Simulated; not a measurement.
# Sb2Au2Na4, PBE: a self-consistent calculation at fixed positions

Program: an electronic-structure code (development build), plane waves with its own PAW datasets. The cell is strained, with displaced atoms. It was generated, and needn't be a real material.

## Input

Lengths are in Å, energies in eV and positions fractional. Keys for the starting density, mixing and convergence are left out.

```yaml
crystal:
  lattice:
    - [4.752168, 3.871982, 0.008864]
    - [4.774129, -3.898931, 0.015065]
    - [-0.015063, 0.004789, -5.946313]
  atoms:
    - { symbol: Sb, position: [0.217203, 0.780264, 0.74415] }
    - { symbol: Sb, position: [0.808843, 0.186634, 0.252432] }
    - { symbol: Au, position: [0.476095, 0.445959, 0.981017] }
    - { symbol: Au, position: [0.495071, 0.513768, 0.530145] }
    - { symbol: Na, position: [0.662995, 0.969843, 0.765804] }
    - { symbol: Na, position: [0.329098, 0.005811, 0.244325] }
    - { symbol: Na, position: [0.991639, 0.652796, 0.203114] }
    - { symbol: Na, position: [0.009191, 0.33576, 0.728171] }
kpoints:
  mp_grid: { grid: [3, 3, 3], shift: [0.5, 0.5, 0.5] }
magnetization:
  spin_polarized: false
scf:
  occupations: { method: fermi_dirac }
  lower_state_search: "off"
hamiltonian:
  pseudopotentials: { kind: paw }
  xc: pbe
basis:
  ecutwfc: 420
```

## Result

- Free energy: -45216.4542 eV per cell, -5652.0568 eV per atom (its zero depends on the PAW datasets)
- Energy extrapolated to zero smearing: -45216.4536 eV per cell
- Valence electrons: 104
- k-points at the start of the run: 14
- Spin: not polarised

Electrons near each atom are the smooth valence density's integral over a sphere (radii in Å: Sb 1.40, Au 1.40, Na 1.40). The spheres may overlap, only waves up to 11 Å⁻¹ are summed, and the values aren't ionic charges.

| Atom | Electrons |
|---|---|
| Sb 1 | 13.26 |
| Sb 2 | 13.09 |
| Au 3 | 17.80 |
| Au 4 | 17.88 |
| Na 5 | 8.23 |
| Na 6 | 8.22 |
| Na 7 | 8.23 |
| Na 8 | 8.22 |

Long-wave Fourier components of the smooth valence density, as the integral over the cell of the density times exp(-iG·r), in electrons:

| h k l | d, Å | Re | Im |
|---|---|---|---|
| 0 1 0 | 6.038 | -17.8 | -2.47 |
| 1 0 0 | 6.005 | -17.8 | -3.84 |
| 0 0 1 | 5.946 | 1.84 | 5.31 |
| 1 1 0 | 4.763 | 34.9 | 5.78 |
| 0 1 -1 | 4.246 | 11.4 | 2.86 |
| 1 0 -1 | 4.229 | -9.29 | 5.37 |
| 0 1 1 | 4.227 | -9.80 | -10.2 |
| 1 0 1 | 4.221 | 10.2 | -7.33 |
| 1 -1 0 | 3.885 | -2.80 | 2.91 |
| 1 1 -1 | 3.727 | -2.62 | 6.80 |
| 1 1 1 | 3.708 | -3.97 | 13.0 |
| 1 -1 1 | 3.255 | -14.2 | -3.04 |
| 1 -1 -1 | 3.250 | 13.1 | -8.71 |
| 0 2 0 | 3.019 | 13.7 | 3.92 |

This state isn't known to be the ground state.
